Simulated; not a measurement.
# Pt6Nb2, PBE +U: a self-consistent calculation at fixed positions

Program: an electronic-structure code (development build), plane waves with its own PAW datasets. The cell is a known structure type with other elements put in, at an estimated volume. It was generated, and needn't be a real material.

## Input

Lengths are in Å, energies in eV and positions fractional. Keys for the starting density, mixing and convergence are left out.

```yaml
crystal:
  lattice:
    - [3.96127427, 3.96127427, 0.0]
    - [5.94191192, 1.98063764, -4.02215391]
    - [1.98063764, 5.94191192, -4.02215391]
  atoms:
    - { symbol: Pt, position: [0.25, 0.0, 0.5] }
    - { symbol: Pt, position: [0.75, 0.5, 0.0] }
    - { symbol: Pt, position: [0.25, 0.5, 0.0] }
    - { symbol: Pt, position: [0.75, 0.0, 0.5] }
    - { symbol: Pt, position: [0.0, 0.5, 0.5] }
    - { symbol: Pt, position: [0.5, 0.0, 0.0] }
    - { symbol: Nb, position: [0.0, 0.0, 0.0], spin: 1, spin_axis: [1.0, 0.0, 0.0] }
    - { symbol: Nb, position: [0.5, 0.5, 0.5], spin: 1, spin_axis: [-0.5, 0.86602, 0.0] }
kpoints:
  mp_grid: { grid: [6, 4, 4], shift: [0.0, 0.0, 0.0] }
magnetization:
  noncollinear: true
  spin_orbit: false
scf:
  occupations: { method: fermi_dirac }
hamiltonian:
  pseudopotentials: { kind: paw }
  xc: pbe
  hubbard:
    projectors: all-electron-ortho-atomic
    sites: [{ species: Nb, l: d, u_eff: 2.72 }]
basis:
  ecutwfc: 420
```

## Result

- Free energy: -84241.4337 eV per cell, -10530.1792 eV per atom (its zero depends on the PAW datasets)
- Energy extrapolated to zero smearing: -84241.3672 eV per cell
- Valence electrons: 134
- k-points at the start of the run: 52
- Spin: spinor wavefunctions
- Total spin moment of the cell: about (0.0, 0.0, 0.0) μB

Electrons near each atom are the smooth valence density's integral over a sphere (radii in Å: Pt 1.40, Nb 1.40). The spheres may overlap, only waves up to 11 Å⁻¹ are summed, and the values aren't ionic charges. The spin moments are the program's own, under a smooth weight round each atom that overlaps its neighbours', so an atom can show some of a neighbour's spin and they needn't add up to the total.

| Atom | Electrons | Spin moment (x, y, z), μB |
|---|---|---|
| Pt 1 | 17.14 | 0.00, 0.00, 0.00 |
| Pt 2 | 17.14 | 0.00, 0.00, 0.00 |
| Pt 3 | 17.14 | 0.00, 0.00, 0.00 |
| Pt 4 | 17.14 | 0.00, 0.00, 0.00 |
| Pt 5 | 17.16 | 0.00, 0.00, 0.00 |
| Pt 6 | 17.16 | 0.00, 0.00, 0.00 |
| Nb 7 | 11.29 | 0.01, -0.01, 0.00 |
| Nb 8 | 11.29 | -0.01, 0.01, 0.00 |

Eigenvalues of the Hubbard occupation matrices (spin and orbital together):

- Nb 7 4d: 0.31 0.31 0.39 0.40 0.41 0.42 0.47 0.47 0.47 0.47
- Nb 8 4d: 0.31 0.31 0.39 0.40 0.41 0.42 0.47 0.47 0.47 0.47

Long-wave Fourier components of the smooth valence density, as the integral over the cell of the density times exp(-iG·r), in electrons:

| h k l | d, Å | Re | Im |
|---|---|---|---|
| 0 1 1 | 4.022 | -9.36 | 0.00 |
| 1 2 1 | 3.554 | -9.05 | 0.00 |
| 1 0 1 | 3.554 | -9.04 | 0.00 |
| 1 1 0 | 3.554 | -9.04 | 0.00 |
| 1 1 2 | 3.554 | -9.05 | 0.00 |
| 0 1 -1 | 2.801 | -7.92 | 0.00 |
| 2 2 2 | 2.801 | -7.92 | 0.00 |
| 0 2 0 | 2.299 | 56.8 | 0.00 |
| 0 0 2 | 2.299 | 56.8 | 0.00 |
| 2 1 1 | 2.299 | 56.8 | 0.00 |
| 2 3 3 | 2.299 | 56.8 | 0.00 |
| 1 3 2 | 2.220 | -6.31 | 0.00 |
| 1 0 -1 | 2.220 | -6.31 | 0.00 |
| 1 2 3 | 2.220 | -6.31 | 0.00 |

This state isn't known to be the ground state.
